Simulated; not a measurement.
# GeLiYb, PBE: a self-consistent calculation at fixed positions

Program: an electronic-structure code (development build), plane waves with its own PAW datasets. The cell is a known structure type with other elements put in, then strained and with its atoms displaced. It was generated, and needn't be a real material.

## Input

Lengths are in Å, energies in eV and positions fractional. Keys for the starting density, mixing and convergence are left out.

```yaml
crystal:
  lattice:
    - [0.036779, 3.230234, 3.186952]
    - [3.327236, -0.019933, 3.243664]
    - [3.304557, 3.264267, 0.002746]
  atoms:
    - { symbol: Ge, position: [0.498617, 0.528485, 0.473352] }
    - { symbol: Li, position: [0.818979, 0.705359, 0.783901] }
    - { symbol: Yb, position: [0.260476, 0.236277, 0.258998] }
kpoints:
  mp_grid: { grid: [5, 5, 5], shift: [0.0, 0.0, 0.0] }
magnetization:
  spin_polarized: false
scf:
  occupations: { method: fermi_dirac }
  lower_state_search: "off"
hamiltonian:
  pseudopotentials: { kind: paw }
  xc: pbe
basis:
  ecutwfc: 420
```

## Result

- Free energy: -18295.5478 eV per cell, -6098.5159 eV per atom (its zero depends on the PAW datasets)
- Energy extrapolated to zero smearing: -18295.4451 eV per cell
- Valence electrons: 41
- k-points at the start of the run: 63
- Spin: not polarised

Electrons near each atom are the smooth valence density's integral over a sphere (radii in Å: Ge 1.40, Li 1.40, Yb 1.40). The spheres may overlap, only waves up to 11 Å⁻¹ are summed, and the values aren't ionic charges.

| Atom | Electrons |
|---|---|
| Ge 1 | 13.06 |
| Li 2 | 2.80 |
| Yb 3 | 22.05 |

Long-wave Fourier components of the smooth valence density, as its integral over the cell times exp(-iG·r), in electrons:

| h k l | d, Å | Re | Im |
|---|---|---|---|
| 0 1 0 | 3.798 | -9.84 | -14.4 |
| 1 1 1 | 3.766 | -11.1 | 16.4 |
| 0 0 1 | 3.763 | -11.4 | -18.2 |
| 1 0 0 | 3.710 | -11.2 | -16.4 |
| 0 1 1 | 3.297 | -8.97 | -0.76 |
| 1 0 1 | 3.257 | -8.54 | 5.05 |
| 1 1 0 | 3.213 | -8.98 | -1.77 |
| 1 2 1 | 2.322 | 23.3 | -0.93 |
| 1 1 2 | 2.322 | 23.1 | -0.82 |
| 1 -1 0 | 2.312 | 22.7 | -1.62 |
| 0 1 -1 | 2.307 | 22.5 | -0.05 |
| 1 0 -1 | 2.280 | 22.9 | -1.73 |
| 2 1 1 | 2.268 | 22.5 | -2.47 |
| 0 2 1 | 1.992 | -7.87 | 11.8 |

This state isn't known to be the ground state.
